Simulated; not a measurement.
# Bi2O2I2, a composed functional: a self-consistent calculation at fixed positions

Program: an electronic-structure code (development build), plane waves with its own PAW datasets. The cell is disordered. It was generated, and needn't be a real material.

## Input

Lengths are in Å, energies in eV and positions fractional. Keys for the starting density, mixing and convergence are left out.

```yaml
crystal:
  lattice:
    - [4.72009, 0.511987, 0.663663]
    - [0.9081, 5.847871, -0.006446]
    - [0.375504, -0.629525, 5.724692]
  atoms:
    - { symbol: Bi, position: [0.409558, 0.025586, 0.689359] }
    - { symbol: Bi, position: [0.105712, 0.727098, 0.347642] }
    - { symbol: O, position: [0.176983, 0.197853, 0.322378] }
    - { symbol: O, position: [0.455066, 0.522847, 0.875377] }
    - { symbol: I, position: [0.764117, 0.138598, 0.087983] }
    - { symbol: I, position: [0.946238, 0.560976, 0.853819] }
kpoints:
  mp_grid: { grid: [4, 3, 3], shift: [0.5, 0.0, 0.5] }
magnetization:
  spin_polarized: false
scf:
  occupations: { method: fermi_dirac }
  lower_state_search: "off"
hamiltonian:
  pseudopotentials: { kind: paw }
  xc: { exchange: rpw86, correlation: pbe }
basis:
  ecutwfc: 420
```

## Result

- Free energy: -41235.0115 eV per cell, -6872.5019 eV per atom (its zero depends on the PAW datasets)
- Energy extrapolated to zero smearing: -41234.9291 eV per cell
- Valence electrons: 76
- k-points at the start of the run: 18
- Spin: not polarised

Electrons near each atom are the smooth valence density's integral over a sphere (radii in Å: Bi 1.40, O 0.95, I 1.40). The spheres may overlap, only waves up to 11 Å⁻¹ are summed, and the values aren't ionic charges.

| Atom | Electrons |
|---|---|
| Bi 1 | 12.58 |
| Bi 2 | 12.58 |
| O 3 | 5.36 |
| O 4 | 5.42 |
| I 5 | 14.96 |
| I 6 | 14.97 |

Long-wave Fourier components of the smooth valence density, as its integral over the cell times exp(-iG·r), in electrons:

| h k l | d, Å | Re | Im |
|---|---|---|---|
| 0 1 0 | 5.651 | 2.43 | -0.15 |
| 0 0 1 | 5.598 | 10.9 | 4.04 |
| 1 0 0 | 4.516 | 10.2 | -1.33 |
| 0 1 -1 | 4.327 | -3.67 | -0.02 |
| 1 1 0 | 4.143 | -5.09 | 9.62 |
| 1 0 1 | 3.976 | 2.09 | 8.31 |
| 0 1 1 | 3.700 | -10.9 | -15.0 |
| 1 1 1 | 3.485 | 15.6 | -13.9 |
| 1 1 -1 | 3.194 | -2.26 | 21.7 |
| 1 0 -1 | 3.184 | 1.70 | 25.9 |
| 1 -1 0 | 3.125 | -18.4 | -8.00 |
| 1 -1 1 | 3.060 | 4.52 | 4.02 |
| 0 2 0 | 2.825 | 5.81 | -24.1 |
| 0 0 2 | 2.799 | -8.41 | 9.98 |

This state isn't known to be the ground state.
